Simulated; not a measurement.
# Sb2Sm2Cs2Se6, PBE: a self-consistent calculation at fixed positions

Program: an electronic-structure code (development build), plane waves with its own PAW datasets. The cell is a known structure type with other elements put in, at an estimated volume. It was generated, and needn't be a real material.

## Input

Lengths are in Å, energies in eV and positions fractional. Keys for the starting density, mixing and convergence are left out.

```yaml
crystal:
  lattice:
    - [4.292933, 0.0, 0.0]
    - [2.146466, -7.931316, 0.0]
    - [0.0, 0.0, -11.134328]
  atoms:
    - { symbol: Sb, position: [0.45454, 0.09092, 0.75] }
    - { symbol: Sb, position: [0.54546, 0.90908, 0.25] }
    - { symbol: Sm, position: [0.0, 0.0, 0.0] }
    - { symbol: Sm, position: [0.0, 0.0, 0.5] }
    - { symbol: Cs, position: [0.74311, 0.51378, 0.75] }
    - { symbol: Cs, position: [0.25689, 0.48622, 0.25] }
    - { symbol: Se, position: [0.37732, 0.24536, 0.95434] }
    - { symbol: Se, position: [0.62268, 0.75464, 0.45434] }
    - { symbol: Se, position: [0.62268, 0.75464, 0.04566] }
    - { symbol: Se, position: [0.37732, 0.24536, 0.54566] }
    - { symbol: Se, position: [0.06084, 0.87832, 0.75] }
    - { symbol: Se, position: [0.93916, 0.12168, 0.25] }
kpoints:
  mp_grid: { grid: [4, 3, 2], shift: [0.5, 0.5, 0.5] }
magnetization:
  spin_polarized: false
scf:
  occupations: { method: fermi_dirac }
  lower_state_search: "off"
hamiltonian:
  pseudopotentials: { kind: paw }
  xc: pbe
basis:
  ecutwfc: 420
```

## Result

- Free energy: -73616.3113 eV per cell, -6134.6926 eV per atom (its zero depends on the PAW datasets)
- Energy extrapolated to zero smearing: -73615.4894 eV per cell
- Valence electrons: 176
- k-points at the start of the run: 6
- Spin: not polarised

Electrons near each atom are the smooth valence density's integral over a sphere (radii in Å: Sb 1.40, Sm 1.40, Cs 1.40, Se 1.40). The spheres may overlap, only waves up to 11 Å⁻¹ are summed, and the values aren't ionic charges.

| Atom | Electrons |
|---|---|
| Sb 1 | 13.16 |
| Sb 2 | 13.16 |
| Sm 3 | 13.72 |
| Sm 4 | 13.72 |
| Cs 5 | 6.71 |
| Cs 6 | 6.71 |
| Se 7 | 15.10 |
| Se 8 | 15.10 |
| Se 9 | 15.10 |
| Se 10 | 15.10 |
| Se 11 | 15.10 |
| Se 12 | 15.10 |

Long-wave Fourier components of the smooth valence density, as its integral over the cell times exp(-iG·r), in electrons:

| h k l | d, Å | Re | Im |
|---|---|---|---|
| 0 1 0 | 7.931 | 60.1 | 0.00 |
| 0 1 1 | 6.460 | 9.20 | 0.00 |
| 0 1 -1 | 6.460 | -9.20 | 0.00 |
| 0 0 2 | 5.567 | 7.93 | 0.00 |
| 0 1 2 | 4.557 | -3.17 | 0.00 |
| 0 1 -2 | 4.557 | -3.17 | 0.00 |
| 1 0 0 | 4.144 | -12.4 | 0.00 |
| 1 1 0 | 4.144 | -12.4 | 0.00 |
| 0 2 0 | 3.966 | -10.0 | 0.00 |
| 1 0 1 | 3.884 | 16.2 | 0.00 |
| 1 0 -1 | 3.884 | -16.2 | 0.00 |
| 1 1 1 | 3.884 | -16.2 | 0.00 |
| 1 1 -1 | 3.884 | 16.2 | 0.00 |
| 0 2 1 | 3.736 | -3.71 | 0.00 |

This state isn't known to be the ground state.
